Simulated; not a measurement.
# Nd2Y2B4, PBE: a self-consistent calculation at fixed positions

Program: an electronic-structure code (development build), plane waves with its own PAW datasets. The cell is a known structure type with other elements put in, then strained and with its atoms displaced. It was generated, and needn't be a real material.

## Input

Lengths are in Å, energies in eV and positions fractional. Keys for the starting density, mixing and convergence are left out.

```yaml
crystal:
  lattice:
    - [4.147392, -0.019221, 0.022494]
    - [2.113573, -8.544677, 0.01343]
    - [-0.022074, 0.001033, -4.074071]
  atoms:
    - { symbol: Nd, position: [0.102888, 0.768028, 0.782204] }
    - { symbol: Nd, position: [0.938158, 0.186824, 0.240705] }
    - { symbol: "Y", position: [0.71478, 0.47477, 0.762012] }
    - { symbol: "Y", position: [0.221131, 0.48658, 0.25899] }
    - { symbol: B, position: [0.431556, 0.061305, 0.692625] }
    - { symbol: B, position: [0.497435, 0.934424, 0.266221] }
    - { symbol: B, position: [0.258233, 0.356195, 0.753109] }
    - { symbol: B, position: [0.703971, 0.638649, 0.246311] }
kpoints:
  mp_grid: { grid: [5, 2, 5], shift: [0.5, 0.0, 0.0] }
magnetization:
  spin_polarized: false
scf:
  occupations: { method: fermi_dirac }
  lower_state_search: "off"
hamiltonian:
  pseudopotentials: { kind: paw }
  xc: pbe
basis:
  ecutwfc: 420
```

## Result

- Free energy: -22973.6383 eV per cell, -2871.7048 eV per atom (its zero depends on the PAW datasets)
- Energy extrapolated to zero smearing: -22973.0351 eV per cell
- Valence electrons: 62
- k-points at the start of the run: 26
- Spin: not polarised

Electrons near each atom are the smooth valence density's integral over a sphere (radii in Å: Nd 1.40, Y 1.40, B 1.15). The spheres may overlap, only waves up to 11 Å⁻¹ are summed, and the values aren't ionic charges.

| Atom | Electrons |
|---|---|
| Nd 1 | 11.51 |
| Nd 2 | 11.55 |
| Y 3 | 9.58 |
| Y 4 | 9.64 |
| B 5 | 2.27 |
| B 6 | 2.26 |
| B 7 | 2.88 |
| B 8 | 2.71 |

Long-wave Fourier components of the smooth valence density, as its integral over the cell times exp(-iG·r), in electrons:

| h k l | d, Å | Re | Im |
|---|---|---|---|
| 0 1 0 | 8.535 | -11.8 | -1.49 |
| 0 2 0 | 4.267 | 0.91 | -0.94 |
| 0 0 1 | 4.074 | 1.65 | -0.31 |
| 1 1 0 | 4.038 | 6.66 | -0.88 |
| 1 0 0 | 4.021 | 10.7 | -3.02 |
| 0 1 -1 | 3.677 | 10.1 | 3.56 |
| 0 1 1 | 3.676 | -11.2 | -0.90 |
| 1 2 0 | 3.366 | -7.75 | -1.83 |
| 1 -1 0 | 3.337 | -3.44 | 0.76 |
| 0 2 -1 | 2.947 | 5.79 | 2.24 |
| 0 2 1 | 2.946 | -9.54 | -1.60 |
| 1 1 -1 | 2.884 | 3.48 | -2.60 |
| 1 0 -1 | 2.877 | 2.51 | 2.66 |
| 1 1 1 | 2.853 | 0.20 | 2.72 |

This state isn't known to be the ground state.
